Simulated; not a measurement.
# TeRh3Sr2, PBE with spin-orbit coupling: a self-consistent calculation at fixed positions

Program: an electronic-structure code (development build), plane waves with its own PAW datasets. The cell is a crystal's, with a point defect. It was generated, and needn't be a real material.

## Input

Lengths are in Å, energies in eV and positions fractional. Keys for the starting density, mixing and convergence are left out.

```yaml
crystal:
  lattice:
    - [-0.02859, 4.101928, 4.040695]
    - [4.071447, -0.094888, 4.106992]
    - [4.036925, 4.133703, -0.060366]
  atoms:
    - { symbol: Te, position: [0.632886, 0.650222, 0.614548] }
    - { symbol: Rh, position: [0.154405, 0.571549, 0.654711] }
    - { symbol: Rh, position: [0.608433, 0.677286, 0.076117] }
    - { symbol: Rh, position: [0.594964, 0.171305, 0.581124] }
    - { symbol: Sr, position: [0.924645, 0.958929, 0.102746] }
    - { symbol: Sr, position: [0.254858, 0.271711, 0.217808] }
kpoints:
  mp_grid: { grid: [4, 4, 4], shift: [0.5, 0.5, 0.5] }
magnetization:
  noncollinear: true
  spin_orbit: true
scf:
  occupations: { method: cold, width: 0.0236 }
hamiltonian:
  pseudopotentials: { kind: paw_fr }
  xc: pbe
basis:
  ecutwfc: 420
```

## Result

- Free energy: -33287.2848 eV per cell, -5547.8808 eV per atom (its zero depends on the PAW datasets)
- Energy extrapolated to zero smearing: -33287.2849 eV per cell
- Valence electrons: 87
- k-points at the start of the run: 32
- Spin: spinor wavefunctions, with every site's spin moment under 0.01 μB

Electrons near each atom are the smooth valence density's integral over a sphere (radii in Å: Te 1.40, Rh 1.40, Sr 1.40). The spheres may overlap, only waves up to 11 Å⁻¹ are summed, and the values aren't ionic charges.

| Atom | Electrons |
|---|---|
| Te 1 | 14.20 |
| Rh 2 | 16.12 |
| Rh 3 | 16.09 |
| Rh 4 | 16.16 |
| Sr 5 | 8.21 |
| Sr 6 | 8.10 |

Long-wave Fourier components of the smooth valence density, as its integral over the cell times exp(-iG·r), in electrons:

| h k l | d, Å | Re | Im |
|---|---|---|---|
| 0 1 0 | 4.822 | -13.8 | 11.5 |
| 0 0 1 | 4.769 | -10.2 | 9.20 |
| 1 0 0 | 4.721 | -17.0 | 10.7 |
| 1 1 1 | 4.678 | -10.7 | -16.7 |
| 1 0 1 | 4.163 | 5.68 | -1.25 |
| 1 1 0 | 4.103 | -7.52 | 7.15 |
| 0 1 1 | 4.068 | 0.89 | -1.04 |
| 0 1 -1 | 2.968 | 7.77 | 17.3 |
| 1 -1 0 | 2.932 | 9.01 | 7.21 |
| 1 2 1 | 2.890 | 9.36 | 5.49 |
| 1 1 2 | 2.888 | 8.61 | -2.40 |
| 1 0 -1 | 2.887 | 4.85 | 3.05 |
| 2 1 1 | 2.878 | 8.82 | 12.0 |
| 1 -1 1 | 2.534 | 16.9 | -10.2 |

This state isn't known to be the ground state.
